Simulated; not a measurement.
# Ba2Zn2SSeO2, PBE: a self-consistent calculation at fixed positions

Program: an electronic-structure code (development build), plane waves with its own PAW datasets. The cell is a crystal's, with a point defect. It was generated, and needn't be a real material.

## Input

Lengths are in Å, energies in eV and positions fractional. Keys for the starting density, mixing and convergence are left out.

```yaml
crystal:
  lattice:
    - [3.943464, 0.025137, 0.022212]
    - [1.930954, -6.484239, 0.003579]
    - [-0.034297, -0.007164, -6.081506]
  atoms:
    - { symbol: Ba, position: [0.397324, 0.221625, 0.737678] }
    - { symbol: Ba, position: [0.623562, 0.777794, 0.240589] }
    - { symbol: Zn, position: [0.116394, 0.800346, 0.758238] }
    - { symbol: Zn, position: [0.875246, 0.191091, 0.241446] }
    - { symbol: S, position: [0.704308, 0.620556, 0.745251] }
    - { symbol: Se, position: [0.316203, 0.394929, 0.233469] }
    - { symbol: O, position: [0.011127, 0.992301, 0.99144] }
    - { symbol: O, position: [0.015427, 0.00015, 0.489413] }
kpoints:
  mp_grid: { grid: [5, 3, 3], shift: [0.5, 0.5, 0.5] }
magnetization:
  spin_polarized: false
scf:
  occupations: { method: fermi_dirac }
  lower_state_search: "off"
hamiltonian:
  pseudopotentials: { kind: paw }
  xc: pbe
basis:
  ecutwfc: 420
```

## Result

- Free energy: -26051.9893 eV per cell, -3256.4987 eV per atom (its zero depends on the PAW datasets)
- Energy extrapolated to zero smearing: -26051.9893 eV per cell
- Valence electrons: 78
- k-points at the start of the run: 23
- Spin: not polarised

Electrons near each atom are the smooth valence density's integral over a sphere (radii in Å: Ba 1.40, Zn 1.40, S 1.32, Se 1.40, O 0.95). The spheres may overlap, only waves up to 11 Å⁻¹ are summed, and the values aren't ionic charges.

| Atom | Electrons |
|---|---|
| Ba 1 | 7.38 |
| Ba 2 | 7.41 |
| Zn 3 | 11.76 |
| Zn 4 | 11.76 |
| S 5 | 5.44 |
| Se 6 | 15.27 |
| O 7 | 5.66 |
| O 8 | 5.63 |

Long-wave Fourier components of the smooth valence density, as its integral over the cell times exp(-iG·r), in electrons:

| h k l | d, Å | Re | Im |
|---|---|---|---|
| 0 1 0 | 6.496 | 6.18 | -4.97 |
| 0 0 1 | 6.081 | 2.34 | -9.48 |
| 0 1 1 | 4.444 | -19.0 | 6.92 |
| 0 1 -1 | 4.435 | 17.6 | -6.71 |
| 1 0 0 | 3.786 | 10.3 | -7.86 |
| 1 1 0 | 3.760 | 14.6 | 9.54 |
| 0 2 0 | 3.248 | -8.38 | 7.81 |
| 1 0 -1 | 3.231 | -3.37 | -4.37 |
| 1 1 -1 | 3.213 | -0.36 | 0.09 |
| 1 0 1 | 3.198 | 3.93 | 3.02 |
| 1 1 1 | 3.184 | 1.61 | 2.50 |
| 0 0 2 | 3.041 | -28.1 | -2.31 |
| 1 -1 0 | 2.934 | 17.4 | 2.63 |
| 1 2 0 | 2.897 | 20.7 | -6.45 |

This state isn't known to be the ground state.
